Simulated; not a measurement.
# RhRe, PBEsol: a self-consistent calculation at fixed positions

Program: an electronic-structure code (development build), plane waves with its own PAW datasets. The cell is a known structure type with other elements put in, at an estimated volume. It was generated, and needn't be a real material.

## Input

Lengths are in Å, energies in eV and positions fractional. Keys for the starting density, mixing and convergence are left out.

```yaml
crystal:
  lattice:
    - [2.901236, 0.0, 0.0]
    - [0.0, 2.901236, 0.0]
    - [0.0, 0.0, 2.901236]
  atoms:
    - { symbol: Rh, position: [0.5, 0.5, 0.5] }
    - { symbol: Re, position: [0.0, 0.0, 0.0] }
kpoints:
  mp_grid: { grid: [6, 6, 6], shift: [0.0, 0.0, 0.0] }
magnetization:
  spin_polarized: false
scf:
  occupations: { method: fermi_dirac }
  lower_state_search: "off"
hamiltonian:
  pseudopotentials: { kind: paw }
  xc: pbesol
basis:
  ecutwfc: 420
```

## Result

- Free energy: -17074.0656 eV per cell, -8537.0328 eV per atom (its zero depends on the PAW datasets)
- Energy extrapolated to zero smearing: -17074.0134 eV per cell
- Valence electrons: 32
- k-points at the start of the run: 20
- Spin: not polarised

Electrons near each atom are the smooth valence density's integral over a sphere (radii in Å: Rh 1.40, Re 1.40). The spheres may overlap, only waves up to 11 Å⁻¹ are summed, and the values aren't ionic charges.

| Atom | Electrons |
|---|---|
| Rh 1 | 17.28 |
| Re 2 | 14.38 |

Long-wave Fourier components of the smooth valence density, as its integral over the cell times exp(-iG·r), in electrons:

| h k l | d, Å | Re | Im |
|---|---|---|---|
| 0 0 1 | 2.901 | -2.45 | 0.00 |
| 0 1 0 | 2.901 | -2.45 | 0.00 |
| 1 0 0 | 2.901 | -2.45 | 0.00 |
| 0 1 1 | 2.051 | 11.7 | 0.00 |
| 0 1 -1 | 2.051 | 11.7 | 0.00 |
| 1 0 1 | 2.051 | 11.7 | 0.00 |
| 1 0 -1 | 2.051 | 11.7 | 0.00 |
| 1 1 0 | 2.051 | 11.7 | 0.00 |
| 1 -1 0 | 2.051 | 11.7 | 0.00 |
| 1 1 1 | 1.675 | -1.71 | 0.00 |
| 1 1 -1 | 1.675 | -1.71 | 0.00 |
| 1 -1 1 | 1.675 | -1.71 | 0.00 |
| 1 -1 -1 | 1.675 | -1.71 | 0.00 |
| 0 0 2 | 1.451 | 5.48 | 0.00 |

This state isn't known to be the ground state.
